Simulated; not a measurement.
# ZnHgO2, r2SCAN: a self-consistent calculation at fixed positions

Program: an electronic-structure code (development build), plane waves with its own PAW datasets. The cell is a known structure type with other elements put in, then strained and with its atoms displaced. It was generated, and needn't be a real material.

## Input

Lengths are in Å, energies in eV and positions fractional. Keys for the starting density, mixing and convergence are left out.

```yaml
crystal:
  lattice:
    - [2.855385, 1.662146, -0.002355]
    - [2.838556, -1.633221, -0.021032]
    - [0.14716, -0.031154, -5.530958]
  atoms:
    - { symbol: Zn, position: [0.987482, 0.005524, 0.999054] }
    - { symbol: Hg, position: [0.515473, 0.488879, 0.499835] }
    - { symbol: O, position: [0.332235, 0.343884, 0.211699] }
    - { symbol: O, position: [0.670914, 0.679698, 0.791275] }
kpoints:
  mp_grid: { grid: [6, 6, 3], shift: [0.0, 0.5, 0.0] }
magnetization:
  spin_polarized: false
scf:
  occupations: { method: fermi_dirac, width: 0.0362 }
  lower_state_search: "off"
hamiltonian:
  pseudopotentials: { kind: paw }
  xc: r2scan
basis:
  ecutwfc: 500
```

## Result

- Free energy: -18288.6995 eV per cell, -4572.1749 eV per atom (its zero depends on the PAW datasets)
- Energy extrapolated to zero smearing: -18288.6995 eV per cell
- Valence electrons: 44
- k-points at the start of the run: 54
- Spin: not polarised

Electrons near each atom are the smooth valence density's integral over a sphere (radii in Å: Zn 1.40, Hg 1.40, O 0.95). The spheres may overlap, only waves up to 11 Å⁻¹ are summed, and the values aren't ionic charges.

| Atom | Electrons |
|---|---|
| Zn 1 | 11.08 |
| Hg 2 | 19.10 |
| O 3 | 5.73 |
| O 4 | 5.71 |

Long-wave Fourier components of the smooth valence density, as its integral over the cell times exp(-iG·r), in electrons:

| h k l | d, Å | Re | Im |
|---|---|---|---|
| 0 0 1 | 5.530 | -3.79 | 0.02 |
| 1 0 0 | 2.865 | -7.96 | 1.84 |
| 1 1 0 | 2.845 | 15.5 | 0.41 |
| 0 1 0 | 2.839 | -7.94 | -0.79 |
| 0 0 2 | 2.765 | 12.2 | 0.26 |
| 1 1 1 | 2.562 | 2.41 | 0.15 |
| 0 1 1 | 2.552 | 10.7 | 1.18 |
| 1 0 1 | 2.549 | 10.6 | -0.23 |
| 1 0 -1 | 2.538 | 23.9 | -0.49 |
| 0 1 -1 | 2.500 | 23.6 | 0.05 |
| 1 1 -1 | 2.499 | -10.2 | 1.14 |
| 1 1 2 | 2.014 | 20.0 | -0.39 |
| 0 1 2 | 2.006 | -1.35 | -0.73 |
| 1 0 2 | 1.995 | -1.37 | 1.35 |

This state isn't known to be the ground state.
